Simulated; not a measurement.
# Tb2Ir2O12Ba4, r2SCAN: a self-consistent calculation at fixed positions

Program: an electronic-structure code (development build), plane waves with its own PAW datasets. The cell is a slab in vacuum. It was generated, and needn't be a real material.

## Input

Lengths are in Å, energies in eV and positions fractional. Keys for the starting density, mixing and convergence are left out.

```yaml
crystal:
  lattice:
    - [5.971592, 0.0, 0.0]
    - [-0.077871, -6.040824, 0.0]
    - [0.0, 0.0, 16.643655]
  atoms:
    - { symbol: Tb, position: [0.615268, 0.388446, 0.057953], spin: 6.0 }
    - { symbol: Tb, position: [0.108355, 0.924309, 0.308418], spin: -6.0 }
    - { symbol: Ir, position: [0.127438, 0.893493, 0.063908], spin: 1.0 }
    - { symbol: Ir, position: [0.651646, 0.42642, 0.30932], spin: -1.0 }
    - { symbol: O, position: [0.323086, 0.642461, 0.054514], spin: 0.0 }
    - { symbol: O, position: [0.843879, 0.230361, 0.302035], spin: 0.0 }
    - { symbol: O, position: [0.092506, 0.860529, 0.190074], spin: 0.0 }
    - { symbol: O, position: [0.662364, 0.474064, 0.423524], spin: 0.0 }
    - { symbol: O, position: [0.864764, 0.153534, 0.050805], spin: 0.0 }
    - { symbol: O, position: [0.371853, 0.659467, 0.307448], spin: 0.0 }
    - { symbol: O, position: [0.601172, 0.398558, 0.177579], spin: 0.0 }
    - { symbol: O, position: [0.13515, 0.908192, 0.436232], spin: 0.0 }
    - { symbol: O, position: [0.344053, 0.097027, 0.075472], spin: 0.0 }
    - { symbol: O, position: [0.852134, 0.634487, 0.298385], spin: 0.0 }
    - { symbol: O, position: [0.866984, 0.693877, 0.047041], spin: 0.0 }
    - { symbol: O, position: [0.407496, 0.175223, 0.310627], spin: 0.0 }
    - { symbol: Ba, position: [0.605389, 0.90058, 0.194762], spin: 0.0 }
    - { symbol: Ba, position: [0.101684, 0.440768, 0.435101], spin: 0.0 }
    - { symbol: Ba, position: [0.121185, 0.398729, 0.169039], spin: 0.0 }
    - { symbol: Ba, position: [0.611625, 0.917394, 0.422274], spin: 0.0 }
kpoints:
  mp_grid: { grid: [3, 3, 1], shift: [0.0, 0.0, 0.0] }
magnetization:
  spin_polarized: true
scf:
  occupations: { method: fermi_dirac }
hamiltonian:
  pseudopotentials: { kind: paw }
  xc: r2scan
basis:
  ecutwfc: 500
```

## Result

- Free energy: -74503.4795 eV per cell, -3725.1740 eV per atom (its zero depends on the PAW datasets)
- Energy extrapolated to zero smearing: -74503.3169 eV per cell
- Valence electrons: 184
- k-points at the start of the run: 5
- Spin: collinear
- Total spin moment of the cell: about 1.4 μB

Electrons near each atom are the smooth valence density's integral over a sphere (radii in Å: Tb 1.40, Ir 1.40, O 0.95, Ba 1.40). The spheres may overlap, only waves up to 11 Å⁻¹ are summed, and the values aren't ionic charges. The spin moments are the program's own, from other spheres that don't overlap.

| Atom | Electrons | Spin moment, μB |
|---|---|---|
| Tb 1 | 16.99 | 5.99 |
| Tb 2 | 17.07 | -5.99 |
| Ir 3 | 16.36 | 1.07 |
| Ir 4 | 17.41 | -0.53 |
| O 5 | 5.67 | 0.19 |
| O 6 | 5.97 | -0.19 |
| O 7 | 5.72 | 0.14 |
| O 8 | 5.68 | -0.07 |
| O 9 | 5.63 | 0.10 |
| O 10 | 5.66 | -0.08 |
| O 11 | 5.72 | 0.02 |
| O 12 | 5.62 | -0.06 |
| O 13 | 5.80 | 0.31 |
| O 14 | 5.91 | -0.12 |
| O 15 | 5.62 | 0.31 |
| O 16 | 5.68 | -0.06 |
| Ba 17 | 7.36 | 0.00 |
| Ba 18 | 7.33 | 0.00 |
| Ba 19 | 7.37 | 0.00 |
| Ba 20 | 7.35 | 0.00 |

Long-wave Fourier components of the smooth valence density, as the integral over the cell of the density times exp(-iG·r), in electrons:

| h k l | d, Å | Re | Im |
|---|---|---|---|
| 0 0 1 | 16.644 | 19.2 | -119 |
| 0 0 2 | 8.322 | -1.93 | 0.25 |
| 0 1 0 | 6.041 | -2.75 | 4.04 |
| 1 0 0 | 5.971 | 2.82 | 3.11 |
| 0 1 1 | 5.678 | 3.08 | -0.98 |
| 0 1 -1 | 5.678 | -0.82 | -3.86 |
| 1 0 1 | 5.620 | 1.71 | -3.05 |
| 1 0 -1 | 5.620 | -3.93 | -1.36 |
| 0 0 3 | 5.548 | 39.5 | -38.9 |
| 0 1 2 | 4.889 | -2.95 | -1.01 |
| 0 1 -2 | 4.889 | 1.98 | 2.76 |
| 1 0 2 | 4.851 | -4.79 | -2.02 |
| 1 0 -2 | 4.851 | 7.11 | -3.74 |
| 1 -1 0 | 4.274 | 4.04 | -53.8 |

A later search on this cell and these settings reached a state 4.1 meV per atom lower, so the state above isn't the ground state. An open f shell has many self-consistent states, and a run often ends in a higher one.
